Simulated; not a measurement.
# Mn2VGa, r2SCAN: a self-consistent calculation at fixed positions

Program: an electronic-structure code (development build), plane waves with its own PAW datasets. The cell is strained, with displaced atoms. It was generated, and needn't be a real material.

## Input

Lengths are in Å, energies in eV and positions fractional. Keys for the starting density, mixing and convergence are left out.

```yaml
crystal:
  lattice:
    - [-0.069997, 3.116105, 3.005219]
    - [3.082273, -0.054404, 2.989625]
    - [3.103097, 3.121336, -0.075228]
  atoms:
    - { symbol: Mn, position: [0.237939, 0.245429, 0.247635] }
    - { symbol: Mn, position: [0.790431, 0.721595, 0.736201] }
    - { symbol: V, position: [0.496968, 0.523293, 0.506731] }
    - { symbol: Ga, position: [0.979645, 0.99421, 0.997077] }
kpoints:
  mp_grid: { grid: [5, 5, 5], shift: [0.5, 0.0, 0.5] }
magnetization:
  spin_polarized: false
scf:
  occupations: { method: gaussian, width: 0.1948 }
  lower_state_search: "off"
hamiltonian:
  pseudopotentials: { kind: paw }
  xc: r2scan
basis:
  ecutwfc: 500
```

## Result

- Free energy: -14513.6012 eV per cell, -3628.4003 eV per atom (its zero depends on the PAW datasets)
- Energy extrapolated to zero smearing: -14513.5437 eV per cell
- Valence electrons: 56
- k-points at the start of the run: 63
- Spin: not polarised

Electrons near each atom are the smooth valence density's integral over a sphere (radii in Å: Mn 1.40, V 1.40, Ga 1.40). The spheres may overlap, only waves up to 11 Å⁻¹ are summed, and the values aren't ionic charges.

| Atom | Electrons |
|---|---|
| Mn 1 | 14.43 |
| Mn 2 | 14.49 |
| V 3 | 12.10 |
| Ga 4 | 12.19 |

Long-wave Fourier components of the smooth valence density, as the integral over the cell of the density times exp(-iG·r), in electrons:

| h k l | d, Å | Re | Im |
|---|---|---|---|
| 0 0 1 | 3.622 | -0.22 | 0.55 |
| 1 0 0 | 3.612 | 4.34 | 0.75 |
| 0 1 0 | 3.587 | -1.02 | 1.57 |
| 1 1 1 | 3.504 | -0.63 | 3.28 |
| 1 0 1 | 3.145 | -3.43 | 1.99 |
| 0 1 1 | 3.126 | -3.29 | -4.41 |
| 1 1 0 | 3.034 | -3.55 | 0.12 |
| 1 -1 0 | 2.235 | 29.5 | -1.35 |
| 1 0 -1 | 2.210 | 29.6 | -1.04 |
| 0 1 -1 | 2.205 | 30.0 | 0.35 |
| 1 1 2 | 2.200 | 29.6 | 2.06 |
| 2 1 1 | 2.162 | 28.7 | 0.95 |
| 1 2 1 | 2.146 | 28.6 | 2.37 |
| 1 -1 1 | 1.903 | 4.21 | -0.29 |

This state isn't known to be the ground state. Spin polarisation was switched off, and a magnetic state may lie much lower.
